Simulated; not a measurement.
# HgLa, PBE: a self-consistent calculation at fixed positions

Program: an electronic-structure code (development build), plane waves with its own PAW datasets. The cell matches entry 1523850 of the Crystallography Open Database, at 1.007 times its volume per atom.

## Input

Lengths are in Å, energies in eV and positions fractional. Keys for the starting density, mixing and convergence are left out.

```yaml
crystal:
  lattice:
    - [3.845711, 0.0, 0.0]
    - [0.0, 3.845711, 0.0]
    - [0.0, 0.0, 3.845711]
  atoms:
    - { symbol: Hg, position: [0.0, 0.0, 0.0] }
    - { symbol: La, position: [0.5, 0.5, 0.5] }
kpoints:
  mp_grid: { grid: [5, 5, 5], shift: [0.5, 0.5, 0.5] }
magnetization:
  spin_polarized: false
scf:
  occupations: { method: fermi_dirac }
  lower_state_search: "off"
hamiltonian:
  pseudopotentials: { kind: paw }
  xc: pbe
basis:
  ecutwfc: 420
```

## Result

- Free energy: -20064.5503 eV per cell, -10032.2751 eV per atom (its zero depends on the PAW datasets)
- Energy extrapolated to zero smearing: -20064.4937 eV per cell
- Valence electrons: 31
- k-points at the start of the run: 10
- Spin: not polarised

Electrons near each atom are the smooth valence density's integral over a sphere (radii in Å: Hg 1.40, La 1.40). The spheres may overlap, only waves up to 11 Å⁻¹ are summed, and the values aren't ionic charges.

| Atom | Electrons |
|---|---|
| Hg 1 | 18.67 |
| La 2 | 8.21 |

Long-wave Fourier components of the smooth valence density, as its integral over the cell times exp(-iG·r), in electrons:

| h k l | d, Å | Re | Im |
|---|---|---|---|
| 0 0 1 | 3.846 | 9.21 | 0.00 |
| 0 1 0 | 3.846 | 9.21 | 0.00 |
| 1 0 0 | 3.846 | 9.21 | 0.00 |
| 0 1 1 | 2.719 | 14.7 | 0.00 |
| 0 1 -1 | 2.719 | 14.7 | 0.00 |
| 1 0 1 | 2.719 | 14.7 | 0.00 |
| 1 0 -1 | 2.719 | 14.7 | 0.00 |
| 1 1 0 | 2.719 | 14.7 | 0.00 |
| 1 -1 0 | 2.719 | 14.7 | 0.00 |
| 1 1 1 | 2.220 | 6.87 | 0.00 |
| 1 1 -1 | 2.220 | 6.87 | 0.00 |
| 1 -1 1 | 2.220 | 6.87 | 0.00 |
| 1 -1 -1 | 2.220 | 6.87 | 0.00 |
| 0 0 2 | 1.923 | 8.45 | 0.00 |

This state isn't known to be the ground state.
